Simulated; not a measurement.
# Nd4Sn12, PBE: a self-consistent calculation at fixed positions

Program: an electronic-structure code (development build), plane waves with its own PAW datasets. The cell is strained, with displaced atoms. It was generated, and needn't be a real material.

## Input

Lengths are in Å, energies in eV and positions fractional. Keys for the starting density, mixing and convergence are left out.

```yaml
crystal:
  lattice:
    - [9.332076, 0.263279, -0.289442]
    - [0.263279, 9.091961, -0.033147]
    - [-0.144721, -0.016574, 4.58944]
  atoms:
    - { symbol: Nd, position: [0.99607, 0.986595, 0.985473] }
    - { symbol: Nd, position: [0.981387, 0.515339, 0.029414] }
    - { symbol: Nd, position: [0.514644, 0.97735, 0.986318] }
    - { symbol: Nd, position: [0.507904, 0.501253, 0.015634] }
    - { symbol: Sn, position: [0.008394, 0.24868, 0.498854] }
    - { symbol: Sn, position: [0.007383, 0.726224, 0.494478] }
    - { symbol: Sn, position: [0.4942, 0.251618, 0.501258] }
    - { symbol: Sn, position: [0.4943, 0.746761, 0.487954] }
    - { symbol: Sn, position: [0.262243, 0.9755, 0.496146] }
    - { symbol: Sn, position: [0.252058, 0.491125, 0.444364] }
    - { symbol: Sn, position: [0.730853, 0.003605, 0.44729] }
    - { symbol: Sn, position: [0.751433, 0.525647, 0.523169] }
    - { symbol: Sn, position: [0.249688, 0.225967, 0.97209] }
    - { symbol: Sn, position: [0.239248, 0.720393, 0.01888] }
    - { symbol: Sn, position: [0.753483, 0.265595, 0.005288] }
    - { symbol: Sn, position: [0.737229, 0.739576, 0.976176] }
kpoints:
  mp_grid: { grid: [2, 2, 4], shift: [0.5, 0.5, 0.0] }
magnetization:
  spin_polarized: false
scf:
  occupations: { method: fermi_dirac }
  lower_state_search: "off"
hamiltonian:
  pseudopotentials: { kind: paw }
  xc: pbe
basis:
  ecutwfc: 420
```

## Result

- Free energy: -101614.9718 eV per cell, -6350.9357 eV per atom (its zero depends on the PAW datasets)
- Energy extrapolated to zero smearing: -101613.9856 eV per cell
- Valence electrons: 224
- k-points at the start of the run: 8
- Spin: not polarised

Electrons near each atom are the smooth valence density's integral over a sphere (radii in Å: Nd 1.40, Sn 1.40). The spheres may overlap, only waves up to 11 Å⁻¹ are summed, and the values aren't ionic charges.

| Atom | Electrons |
|---|---|
| Nd 1 | 11.58 |
| Nd 2 | 11.76 |
| Nd 3 | 11.73 |
| Nd 4 | 11.69 |
| Sn 5 | 12.25 |
| Sn 6 | 12.37 |
| Sn 7 | 12.27 |
| Sn 8 | 12.39 |
| Sn 9 | 12.29 |
| Sn 10 | 12.33 |
| Sn 11 | 12.32 |
| Sn 12 | 12.38 |
| Sn 13 | 12.25 |
| Sn 14 | 12.35 |
| Sn 15 | 12.27 |
| Sn 16 | 12.44 |

Long-wave Fourier components of the smooth valence density, as the integral over the cell of the density times exp(-iG·r), in electrons:

| h k l | d, Å | Re | Im |
|---|---|---|---|
| 1 0 0 | 9.307 | -2.52 | 1.35 |
| 0 1 0 | 9.081 | -4.89 | 7.10 |
| 1 1 0 | 6.692 | -4.61 | -2.17 |
| 1 -1 0 | 6.322 | -2.56 | -1.51 |
| 2 0 0 | 4.654 | -3.81 | -3.81 |
| 0 0 1 | 4.583 | -3.22 | -6.30 |
| 0 2 0 | 4.540 | -3.88 | -7.05 |
| 2 1 0 | 4.240 | 3.63 | -2.62 |
| 1 0 -1 | 4.217 | 4.38 | 4.79 |
| 1 2 0 | 4.175 | -1.34 | -2.61 |
| 0 1 -1 | 4.099 | -2.20 | -2.45 |
| 0 1 1 | 4.084 | 1.27 | 3.84 |
| 2 -1 0 | 4.049 | -2.29 | -4.06 |
| 1 0 1 | 4.014 | -0.50 | 4.25 |

This state isn't known to be the ground state. Spin polarisation was switched off, and a magnetic state may lie much lower.
